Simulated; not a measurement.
# F6FeSn, PBE +U: a self-consistent calculation at fixed positions

Program: an electronic-structure code (development build), plane waves with its own PAW datasets. The cell matches entry 1537432 of the Crystallography Open Database, at 1.026 times its volume per atom.

## Input

Lengths are in Å, energies in eV and positions fractional. Keys for the starting density, mixing and convergence are left out.

```yaml
crystal:
  lattice:
    - [5.315775, 0.0, 0.0]
    - [-2.657887, 4.603602, 0.0]
    - [-2.657887, 1.534534, 4.728387]
  atoms:
    - { symbol: F, position: [0.421, 0.981, 0.249] }
    - { symbol: F, position: [0.019, 0.191, 0.249] }
    - { symbol: F, position: [0.809, 0.579, 0.249] }
    - { symbol: F, position: [0.579, 0.019, 0.751] }
    - { symbol: F, position: [0.981, 0.809, 0.751] }
    - { symbol: F, position: [0.191, 0.421, 0.751] }
    - { symbol: Fe, position: [0.5, 0.5, 0.5] }
    - { symbol: Sn, position: [0.0, 0.0, 0.0] }
kpoints:
  mp_grid: { grid: [4, 4, 4], shift: [0.0, 0.0, 0.0] }
magnetization:
  spin_polarized: false
scf:
  occupations: { method: fermi_dirac, width: 0.0153 }
  lower_state_search: "off"
hamiltonian:
  pseudopotentials: { kind: paw }
  xc: pbe
  hubbard: { projectors: atomic, sites: [{ species: Fe, l: d, u_eff: 3.63 }] }
basis:
  ecutwfc: 420
```

## Result

- Free energy: -15350.7256 eV per cell, -1918.8407 eV per atom (its zero depends on the PAW datasets)
- Energy extrapolated to zero smearing: -15350.7256 eV per cell
- Valence electrons: 72
- k-points at the start of the run: 14
- Spin: not polarised

Electrons near each atom are the smooth valence density's integral over a sphere (radii in Å: F 0.96, Fe 1.40, Sn 1.40). The spheres may overlap, only waves up to 11 Å⁻¹ are summed, and the values aren't ionic charges.

| Atom | Electrons |
|---|---|
| F 1 | 6.67 |
| F 2 | 6.67 |
| F 3 | 6.67 |
| F 4 | 6.67 |
| F 5 | 6.67 |
| F 6 | 6.67 |
| Fe 7 | 14.46 |
| Sn 8 | 12.58 |

Eigenvalues of the Hubbard occupation matrices (for one spin):

- Fe 7 3d: 0.11 0.11 1.00 1.00 1.00

Long-wave Fourier components of the smooth valence density, as its integral over the cell times exp(-iG·r), in electrons:

| h k l | d, Å | Re | Im |
|---|---|---|---|
| 0 0 1 | 4.728 | -2.59 | 0.00 |
| 0 1 0 | 4.379 | 3.10 | 0.00 |
| 1 0 0 | 4.379 | 3.10 | 0.00 |
| 1 -1 -1 | 4.379 | 3.10 | 0.00 |
| 0 1 1 | 3.861 | 17.8 | 0.00 |
| 1 0 -1 | 3.861 | 17.8 | 0.00 |
| 1 -1 0 | 3.861 | 17.8 | 0.00 |
| 0 1 -1 | 2.809 | 22.0 | 0.00 |
| 1 0 1 | 2.809 | 22.0 | 0.00 |
| 1 -1 -2 | 2.809 | 22.0 | 0.00 |
| 1 1 0 | 2.658 | 4.24 | 0.00 |
| 1 -2 -1 | 2.658 | 4.24 | 0.00 |
| 2 -1 -1 | 2.658 | 4.24 | 0.00 |
| 1 -1 1 | 2.415 | -7.85 | 0.00 |

This state isn't known to be the ground state.
